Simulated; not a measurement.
# In2ZnTe4, r2SCAN: a self-consistent calculation at fixed positions

Program: an electronic-structure code (development build), plane waves with its own PAW datasets. The cell is strained, with displaced atoms. It was generated, and needn't be a real material.

## Input

Lengths are in Å, energies in eV and positions fractional. Keys for the starting density, mixing and convergence are left out.

```yaml
crystal:
  lattice:
    - [0.059572, 6.03224, 0.047198]
    - [6.0287, 0.059572, -0.107748]
    - [3.151849, 2.998723, -6.1547]
  atoms:
    - { symbol: In, position: [0.504192, 0.51174, 0.988573] }
    - { symbol: In, position: [0.754318, 0.248871, 0.49126] }
    - { symbol: Zn, position: [0.004533, 0.990554, 0.994781] }
    - { symbol: Te, position: [0.388592, 0.381511, 0.739638] }
    - { symbol: Te, position: [0.620416, 0.125629, 0.251291] }
    - { symbol: Te, position: [0.894597, 0.866929, 0.733536] }
    - { symbol: Te, position: [0.112242, 0.629187, 0.249461] }
kpoints:
  mp_grid: { grid: [4, 4, 3], shift: [0.5, 0.0, 0.5] }
magnetization:
  spin_polarized: false
scf:
  occupations: { method: fermi_dirac }
  lower_state_search: "off"
hamiltonian:
  pseudopotentials: { kind: paw }
  xc: r2scan
basis:
  ecutwfc: 500
```

## Result

- Free energy: -42530.8174 eV per cell, -6075.8311 eV per atom (its zero depends on the PAW datasets)
- Energy extrapolated to zero smearing: -42530.8174 eV per cell
- Valence electrons: 102
- k-points at the start of the run: 24
- Spin: not polarised

Electrons near each atom are the smooth valence density's integral over a sphere (radii in Å: In 1.40, Zn 1.40, Te 1.40). The spheres may overlap, only waves up to 11 Å⁻¹ are summed, and the values aren't ionic charges.

| Atom | Electrons |
|---|---|
| In 1 | 11.66 |
| In 2 | 11.73 |
| Zn 3 | 11.25 |
| Te 4 | 14.26 |
| Te 5 | 14.27 |
| Te 6 | 14.28 |
| Te 7 | 14.32 |

Long-wave Fourier components of the smooth valence density, as the integral over the cell of the density times exp(-iG·r), in electrons:

| h k l | d, Å | Re | Im |
|---|---|---|---|
| 0 0 1 | 6.121 | 8.34 | 0.43 |
| 0 1 1 | 5.484 | -1.83 | 10.1 |
| 1 0 0 | 5.445 | 0.93 | 10.7 |
| 1 0 1 | 5.376 | 0.83 | -11.5 |
| 0 1 0 | 5.331 | -0.65 | -8.04 |
| 1 1 1 | 4.306 | 9.66 | 1.26 |
| 1 -1 0 | 4.220 | 9.44 | -4.33 |
| 1 1 2 | 3.545 | 28.5 | -40.9 |
| 1 -1 -1 | 3.535 | 23.6 | -44.5 |
| 1 1 0 | 3.499 | 27.3 | 41.7 |
| 0 1 2 | 3.436 | 3.01 | -8.64 |
| 1 -1 1 | 3.417 | 24.7 | 42.4 |
| 1 0 -1 | 3.405 | -0.93 | -8.06 |
| 1 0 2 | 3.355 | -0.15 | 6.59 |

This state isn't known to be the ground state.
